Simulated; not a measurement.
# Ca2H2Cl2, a composed functional: a self-consistent calculation at fixed positions

Program: an electronic-structure code (development build), plane waves with its own PAW datasets. The cell is strained, with displaced atoms. It was generated, and needn't be a real material.

## Input

Lengths are in Å, energies in eV and positions fractional. Keys for the starting density, mixing and convergence are left out.

```yaml
crystal:
  lattice:
    - [3.855295, -0.000611, 0.001786]
    - [-0.000611, 3.850235, 0.001554]
    - [0.003181, 0.002769, 6.865206]
  atoms:
    - { symbol: Ca, position: [0.975366, 0.556407, 0.15577] }
    - { symbol: Ca, position: [0.531503, 0.985188, 0.861487] }
    - { symbol: H, position: [0.995547, 0.985439, 0.025892] }
    - { symbol: H, position: [0.525125, 0.489148, 0.008411] }
    - { symbol: Cl, position: [0.007834, 0.526193, 0.682643] }
    - { symbol: Cl, position: [0.531651, 0.029053, 0.335203] }
kpoints:
  mp_grid: { grid: [3, 3, 2], shift: [0, 0, 0] }
magnetization:
  spin_polarized: false
scf:
  occupations: { method: cold, width: 0.0155 }
hamiltonian:
  pseudopotentials: { kind: paw }
  xc: { preset: r2scan0, exx: 0.277 }
basis:
  ecutwfc: 500
```

## Result

The hybrid ran on the mesh above. Its free energy and density were then corrected to a 5×5×3 mesh, by adding the change that an r2SCAN run showed between the two meshes.

- Free energy: -5851.1455 eV per cell, -975.1909 eV per atom (its zero depends on the PAW datasets)
- Valence electrons: 36
- k-points at the start of the run: 10
- Spin: not polarised

Electrons near each atom are the smooth valence density's integral over a sphere (radii in Å: Ca 1.40, H 0.66, Cl 1.28). The spheres may overlap, only waves up to 11 Å⁻¹ are summed, and the values aren't ionic charges.

| Atom | Electrons |
|---|---|
| Ca 1 | 8.52 |
| Ca 2 | 8.43 |
| H 3 | 0.75 |
| H 4 | 0.74 |
| Cl 5 | 6.26 |
| Cl 6 | 6.26 |

Long-wave Fourier components of the smooth valence density, as its integral over the cell times exp(-iG·r), in electrons:

| h k l | d, Å | Re | Im |
|---|---|---|---|
| 0 0 1 | 6.865 | 6.59 | -0.47 |
| 1 0 0 | 3.855 | 0.16 | 3.25 |
| 0 1 0 | 3.850 | 0.37 | 2.90 |
| 0 0 2 | 3.433 | -6.35 | 0.53 |
| 1 0 1 | 3.363 | 0.67 | -1.25 |
| 1 0 -1 | 3.360 | -0.88 | 3.55 |
| 0 1 1 | 3.359 | 0.36 | 3.74 |
| 0 1 -1 | 3.357 | 0.25 | -0.38 |
| 1 -1 0 | 2.725 | -13.8 | -1.55 |
| 1 1 0 | 2.724 | -14.3 | 3.33 |
| 1 0 2 | 2.565 | -2.36 | -14.2 |
| 0 1 2 | 2.563 | 3.27 | 12.4 |
| 1 0 -2 | 2.562 | -0.75 | 13.2 |
| 0 1 -2 | 2.561 | -0.51 | -13.9 |

This state isn't known to be the ground state.
